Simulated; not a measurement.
# ReCl6Rb2, PBE: a self-consistent calculation at fixed positions

Program: an electronic-structure code (development build), plane waves with its own PAW datasets. The cell is a slab in vacuum. It was generated, and needn't be a real material.

## Input

Lengths are in Å, energies in eV and positions fractional. Keys for the starting density, mixing and convergence are left out.

```yaml
crystal:
  lattice:
    - [6.861746, 0.0, 0.0]
    - [-0.046299, -5.361891, 0.0]
    - [0.0, 0.0, 15.004688]
  atoms:
    - { symbol: Re, position: [0.249794, 0.989642, 0.202655] }
    - { symbol: Cl, position: [0.452918, 0.220184, 0.136514] }
    - { symbol: Cl, position: [0.232267, 0.172215, 0.32419] }
    - { symbol: Cl, position: [0.044012, 0.237671, 0.14183] }
    - { symbol: Cl, position: [0.477289, 0.767073, 0.22993] }
    - { symbol: Cl, position: [0.269074, 0.801587, 0.067135] }
    - { symbol: Cl, position: [0.036834, 0.772831, 0.258995] }
    - { symbol: Rb, position: [0.74424, 0.323444, 0.323391] }
    - { symbol: Rb, position: [0.745651, 0.670922, 0.067412] }
kpoints:
  mp_grid: { grid: [3, 4, 1], shift: [0.5, 0.5, 0.0] }
magnetization:
  spin_polarized: false
scf:
  occupations: { method: fermi_dirac }
  lower_state_search: "off"
hamiltonian:
  pseudopotentials: { kind: paw }
  xc: pbe
basis:
  ecutwfc: 420
```

## Result

- Free energy: -23884.4919 eV per cell, -2653.8324 eV per atom (its zero depends on the PAW datasets)
- Energy extrapolated to zero smearing: -23884.3504 eV per cell
- Valence electrons: 75
- k-points at the start of the run: 6
- Spin: not polarised

Electrons near each atom are the smooth valence density's integral over a sphere (radii in Å: Re 1.40, Cl 1.28, Rb 1.40). The spheres may overlap, only waves up to 11 Å⁻¹ are summed, and the values aren't ionic charges.

| Atom | Electrons |
|---|---|
| Re 1 | 15.28 |
| Cl 2 | 6.54 |
| Cl 3 | 6.54 |
| Cl 4 | 6.46 |
| Cl 5 | 6.65 |
| Cl 6 | 6.38 |
| Cl 7 | 6.60 |
| Rb 8 | 7.44 |
| Rb 9 | 7.44 |

Long-wave Fourier components of the smooth valence density, as its integral over the cell times exp(-iG·r), in electrons:

| h k l | d, Å | Re | Im |
|---|---|---|---|
| 0 0 1 | 15.005 | 20.8 | -58.2 |
| 0 0 2 | 7.502 | -24.9 | -20.2 |
| 1 0 0 | 6.862 | -0.55 | -16.7 |
| 1 0 1 | 6.240 | -17.7 | -5.53 |
| 1 0 -1 | 6.240 | 13.2 | -5.32 |
| 0 1 0 | 5.362 | 13.3 | 1.07 |
| 1 0 2 | 5.063 | -10.8 | 15.0 |
| 1 0 -2 | 5.063 | 8.36 | 9.11 |
| 0 1 1 | 5.049 | 1.48 | -4.54 |
| 0 1 -1 | 5.049 | 5.15 | 21.2 |
| 0 0 3 | 5.002 | -4.31 | 3.04 |
| 0 1 2 | 4.362 | -4.52 | -2.79 |
| 0 1 -2 | 4.362 | -17.6 | 10.6 |
| 1 -1 0 | 4.243 | -0.29 | -19.4 |

This state isn't known to be the ground state.
